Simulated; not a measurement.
# O3LaV, PBE with spin-orbit coupling: a self-consistent calculation at fixed positions

Program: an electronic-structure code (development build), plane waves with its own PAW datasets. The cell is strained, with displaced atoms. It was generated, and needn't be a real material.

## Input

Lengths are in Å, energies in eV and positions fractional. Keys for the starting density, mixing and convergence are left out.

```yaml
crystal:
  lattice:
    - [3.939357, 0.127056, -0.003822]
    - [0.127056, 3.936256, -0.013684]
    - [-0.003822, -0.013684, 3.877852]
  atoms:
    - { symbol: O, position: [0.48937, 0.516107, 0.972165] }
    - { symbol: O, position: [0.019289, 0.476743, 0.494584] }
    - { symbol: O, position: [0.488779, 0.007575, 0.54653] }
    - { symbol: La, position: [0.040335, 0.985073, 0.999576] }
    - { symbol: V, position: [0.478663, 0.496432, 0.453398], spin: 2, spin_axis: [-0.56612, 0.47562, -0.67327] }
kpoints:
  mp_grid: { grid: [5, 5, 5], shift: [0.5, 0.5, 0.0] }
magnetization:
  noncollinear: true
  spin_orbit: true
scf:
  occupations: { method: methfessel_paxton, width: 0.0579 }
hamiltonian:
  pseudopotentials: { kind: paw_fr }
  xc: pbe
basis:
  ecutwfc: 420
```

## Result

- Free energy: -10876.4467 eV per cell, -2175.2893 eV per atom (its zero depends on the PAW datasets)
- Energy extrapolated to zero smearing: -10876.4466 eV per cell
- Valence electrons: 42
- k-points at the start of the run: 125
- Spin: spinor wavefunctions
- Total spin moment of the cell: about (-1.1, 0.9, -1.3) μB

Electrons near each atom are the smooth valence density's integral over a sphere (radii in Å: O 0.95, La 1.40, V 1.40). The spheres may overlap, only waves up to 11 Å⁻¹ are summed, and the values aren't ionic charges. The spin moments are the program's own, under a smooth weight round each atom that overlaps its neighbours', so an atom can show some of a neighbour's spin and they needn't add up to the total.

| Atom | Electrons | Spin moment (x, y, z), μB |
|---|---|---|
| O 1 | 5.75 | -0.11, 0.09, -0.13 |
| O 2 | 5.74 | -0.11, 0.10, -0.13 |
| O 3 | 5.72 | -0.11, 0.09, -0.13 |
| La 4 | 8.18 | -0.05, 0.04, -0.06 |
| V 5 | 13.40 | -0.83, 0.69, -0.98 |

Long-wave Fourier components of the smooth valence density, as the integral over the cell of the density times exp(-iG·r), in electrons:

| h k l | d, Å | Re | Im |
|---|---|---|---|
| 1 0 0 | 3.933 | -9.17 | -4.13 |
| 0 1 0 | 3.930 | -8.97 | -0.13 |
| 0 0 1 | 3.878 | -8.51 | -0.59 |
| 1 1 0 | 2.874 | 7.26 | 0.30 |
| 0 1 -1 | 2.770 | 6.99 | -1.19 |
| 1 0 -1 | 2.764 | 6.62 | 0.52 |
| 1 0 1 | 2.759 | 6.20 | 0.79 |
| 0 1 1 | 2.751 | 6.75 | 4.65 |
| 1 -1 0 | 2.695 | 6.62 | 1.05 |
| 1 1 -1 | 2.316 | 6.32 | 0.89 |
| 1 1 1 | 2.302 | 6.96 | -3.55 |
| 1 -1 1 | 2.217 | 6.09 | -3.48 |
| 1 -1 -1 | 2.209 | 5.52 | 0.80 |
| 2 0 0 | 1.967 | 15.3 | 0.95 |

This state isn't known to be the ground state.
